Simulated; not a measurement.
# Pt4Ge2S8, r2SCAN: a self-consistent calculation at fixed positions

Program: an electronic-structure code (development build), plane waves with its own PAW datasets. The cell is a known structure type with other elements put in, then strained and with its atoms displaced. It was generated, and needn't be a real material.

## Input

Lengths are in Å, energies in eV and positions fractional. Keys for the starting density, mixing and convergence are left out.

```yaml
crystal:
  lattice:
    - [-0.033626, 6.581395, 0.027203]
    - [6.470548, -3.324307, -0.044539]
    - [-1.818307, 3.269642, -7.141547]
  atoms:
    - { symbol: Pt, position: [0.163824, 0.034625, 0.703721] }
    - { symbol: Pt, position: [0.846877, 0.93614, 0.281353] }
    - { symbol: Pt, position: [0.449883, 0.672242, 0.85167] }
    - { symbol: Pt, position: [0.592265, 0.320083, 0.149667] }
    - { symbol: Ge, position: [0.12868, 0.594315, 0.312274] }
    - { symbol: Ge, position: [0.86044, 0.395474, 0.669173] }
    - { symbol: S, position: [0.294646, 0.892019, 0.264384] }
    - { symbol: S, position: [0.739812, 0.118777, 0.723263] }
    - { symbol: S, position: [0.149744, 0.371116, 0.11677] }
    - { symbol: S, position: [0.896133, 0.654167, 0.906821] }
    - { symbol: S, position: [0.293851, 0.587496, 0.453663] }
    - { symbol: S, position: [0.169591, 0.376925, 0.530028] }
    - { symbol: S, position: [0.681219, 0.376445, 0.536924] }
    - { symbol: S, position: [0.834282, 0.636888, 0.48555] }
kpoints:
  mp_grid: { grid: [3, 3, 3], shift: [0.5, 0.0, 0.5] }
magnetization:
  spin_polarized: false
scf:
  occupations: { method: fermi_dirac }
  lower_state_search: "off"
hamiltonian:
  pseudopotentials: { kind: paw }
  xc: r2scan
basis:
  ecutwfc: 500
```

## Result

- Free energy: -65972.0522 eV per cell, -4712.2894 eV per atom (its zero depends on the PAW datasets)
- Energy extrapolated to zero smearing: -65971.8059 eV per cell
- Valence electrons: 148
- k-points at the start of the run: 14
- Spin: not polarised

Electrons near each atom are the smooth valence density's integral over a sphere (radii in Å: Pt 1.40, Ge 1.40, S 1.32). The spheres may overlap, only waves up to 11 Å⁻¹ are summed, and the values aren't ionic charges.

| Atom | Electrons |
|---|---|
| Pt 1 | 16.49 |
| Pt 2 | 16.50 |
| Pt 3 | 16.51 |
| Pt 4 | 16.52 |
| Ge 5 | 15.31 |
| Ge 6 | 15.12 |
| S 7 | 5.35 |
| S 8 | 5.50 |
| S 9 | 5.77 |
| S 10 | 5.25 |
| S 11 | 6.75 |
| S 12 | 6.67 |
| S 13 | 6.40 |
| S 14 | 6.17 |

Long-wave Fourier components of the smooth valence density, as its integral over the cell times exp(-iG·r), in electrons:

| h k l | d, Å | Re | Im |
|---|---|---|---|
| 0 0 1 | 7.163 | -12.8 | -1.56 |
| 0 1 0 | 6.266 | -17.4 | 1.45 |
| 1 -1 1 | 5.630 | 6.76 | 3.08 |
| 1 0 0 | 5.610 | 11.8 | 2.56 |
| 0 1 -1 | 5.401 | -2.81 | 0.71 |
| 1 -1 0 | 5.232 | -5.97 | -2.35 |
| 1 0 1 | 5.166 | -18.1 | -0.43 |
| 0 1 1 | 4.240 | 4.03 | 3.18 |
| 1 0 -1 | 3.921 | -25.5 | 3.29 |
| 1 -1 2 | 3.906 | -29.1 | 4.24 |
| 1 -2 1 | 3.614 | 19.0 | -3.46 |
| 0 0 2 | 3.582 | -35.2 | -4.58 |
| 1 1 0 | 3.581 | 20.1 | 0.49 |
| 1 -1 -1 | 3.525 | 5.76 | -0.55 |

This state isn't known to be the ground state.
